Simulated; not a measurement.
# Zr2W2O8, r2SCAN: a self-consistent calculation at fixed positions

Program: an electronic-structure code (development build), plane waves with its own PAW datasets. The cell is a known structure type with other elements put in, at an estimated volume. It was generated, and needn't be a real material.

## Input

Lengths are in Å, energies in eV and positions fractional. Keys for the starting density, mixing and convergence are left out.

```yaml
crystal:
  lattice:
    - [-0.147504, 5.243199, 3.364258]
    - [3.496909, 0.0, 3.364258]
    - [3.791917, 0.0, -3.364258]
  atoms:
    - { symbol: Zr, position: [0.7526, 0.6237, 0.1263] }
    - { symbol: Zr, position: [0.2474, 0.3763, 0.8737] }
    - { symbol: W, position: [0.7156, 0.1422, 0.6078] }
    - { symbol: W, position: [0.2844, 0.8578, 0.3922] }
    - { symbol: O, position: [0.5636, 0.4299, 0.779] }
    - { symbol: O, position: [0.5636, 0.0065, 0.2846] }
    - { symbol: O, position: [0.4364, 0.5701, 0.221] }
    - { symbol: O, position: [0.4364, 0.9935, 0.7154] }
    - { symbol: O, position: [0.9198, 0.2878, 0.5543] }
    - { symbol: O, position: [0.9198, 0.7924, 0.8655] }
    - { symbol: O, position: [0.0802, 0.7122, 0.4457] }
    - { symbol: O, position: [0.0802, 0.2076, 0.1345] }
kpoints:
  mp_grid: { grid: [4, 4, 4], shift: [0.0, 0.0, 0.0] }
magnetization:
  spin_polarized: false
scf:
  occupations: { method: tetrahedron }
  lower_state_search: "off"
hamiltonian:
  pseudopotentials: { kind: paw }
  xc: r2scan
basis:
  ecutwfc: 500
```

## Result

- Free energy: -33741.6016 eV per cell, -2811.8001 eV per atom (its zero depends on the PAW datasets)
- Valence electrons: 100
- k-points at the start of the run: 24
- Spin: not polarised

Electrons near each atom are the smooth valence density's integral over a sphere (radii in Å: Zr 1.40, W 1.40, O 0.95). The spheres may overlap, only waves up to 11 Å⁻¹ are summed, and the values aren't ionic charges.

| Atom | Electrons |
|---|---|
| Zr 1 | 10.10 |
| Zr 2 | 10.10 |
| W 3 | 14.14 |
| W 4 | 14.14 |
| O 5 | 5.91 |
| O 6 | 5.91 |
| O 7 | 5.91 |
| O 8 | 5.91 |
| O 9 | 5.94 |
| O 10 | 5.94 |
| O 11 | 5.94 |
| O 12 | 5.94 |

Long-wave Fourier components of the smooth valence density, as its integral over the cell times exp(-iG·r), in electrons:

| h k l | d, Å | Re | Im |
|---|---|---|---|
| 1 0 0 | 5.243 | -5.38 | 0.00 |
| 0 0 1 | 4.552 | -7.41 | 0.00 |
| 1 0 -1 | 4.552 | 7.41 | 0.00 |
| 0 1 0 | 4.393 | 2.07 | 0.00 |
| 1 1 0 | 4.393 | 2.07 | 0.00 |
| 1 1 1 | 2.991 | -26.3 | 0.00 |
| 1 -1 -1 | 2.991 | 26.3 | 0.00 |
| 1 0 1 | 2.875 | -4.52 | 0.00 |
| 2 0 -1 | 2.875 | 4.52 | 0.00 |
| 1 -1 0 | 2.833 | -6.74 | 0.00 |
| 2 1 0 | 2.833 | -6.74 | 0.00 |
| 0 1 -1 | 2.832 | -23.9 | 0.00 |
| 2 1 -1 | 2.832 | 23.9 | 0.00 |
| 2 0 0 | 2.622 | -1.06 | 0.00 |

This state isn't known to be the ground state.
